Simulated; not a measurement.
# RuGa, PBEsol: a self-consistent calculation at fixed positions

Program: an electronic-structure code (development build), plane waves with its own PAW datasets. The cell is a known structure type with other elements put in, at an estimated volume. It was generated, and needn't be a real material.

## Input

Lengths are in Å, energies in eV and positions fractional. Keys for the starting density, mixing and convergence are left out.

```yaml
crystal:
  lattice:
    - [2.989887, 0.0, 0.0]
    - [0.0, 2.989887, 0.0]
    - [0.0, 0.0, 2.989887]
  atoms:
    - { symbol: Ru, position: [0.5, 0.5, 0.5] }
    - { symbol: Ga, position: [0.0, 0.0, 0.0] }
kpoints:
  mp_grid: { grid: [6, 6, 6], shift: [0.5, 0.5, 0.5] }
magnetization:
  spin_polarized: false
scf:
  occupations: { method: fermi_dirac }
  lower_state_search: "off"
hamiltonian:
  pseudopotentials: { kind: paw }
  xc: pbesol
basis:
  ecutwfc: 420
```

## Result

- Free energy: -9560.3575 eV per cell, -4780.1788 eV per atom (its zero depends on the PAW datasets)
- Energy extrapolated to zero smearing: -9560.3321 eV per cell
- Valence electrons: 29
- k-points at the start of the run: 10
- Spin: not polarised

Electrons near each atom are the smooth valence density's integral over a sphere (radii in Å: Ru 1.40, Ga 1.40). The spheres may overlap, only waves up to 11 Å⁻¹ are summed, and the values aren't ionic charges.

| Atom | Electrons |
|---|---|
| Ru 1 | 15.45 |
| Ga 2 | 12.61 |

Long-wave Fourier components of the smooth valence density, as its integral over the cell times exp(-iG·r), in electrons:

| h k l | d, Å | Re | Im |
|---|---|---|---|
| 0 0 1 | 2.990 | -0.59 | 0.00 |
| 0 1 0 | 2.990 | -0.59 | 0.00 |
| 1 0 0 | 2.990 | -0.59 | 0.00 |
| 0 1 1 | 2.114 | 13.5 | 0.00 |
| 0 1 -1 | 2.114 | 13.5 | 0.00 |
| 1 0 1 | 2.114 | 13.5 | 0.00 |
| 1 0 -1 | 2.114 | 13.5 | 0.00 |
| 1 1 0 | 2.114 | 13.5 | 0.00 |
| 1 -1 0 | 2.114 | 13.5 | 0.00 |
| 1 1 1 | 1.726 | 1.74 | 0.00 |
| 1 1 -1 | 1.726 | 1.74 | 0.00 |
| 1 -1 1 | 1.726 | 1.74 | 0.00 |
| 1 -1 -1 | 1.726 | 1.74 | 0.00 |
| 0 0 2 | 1.495 | 8.37 | 0.00 |

This state isn't known to be the ground state.
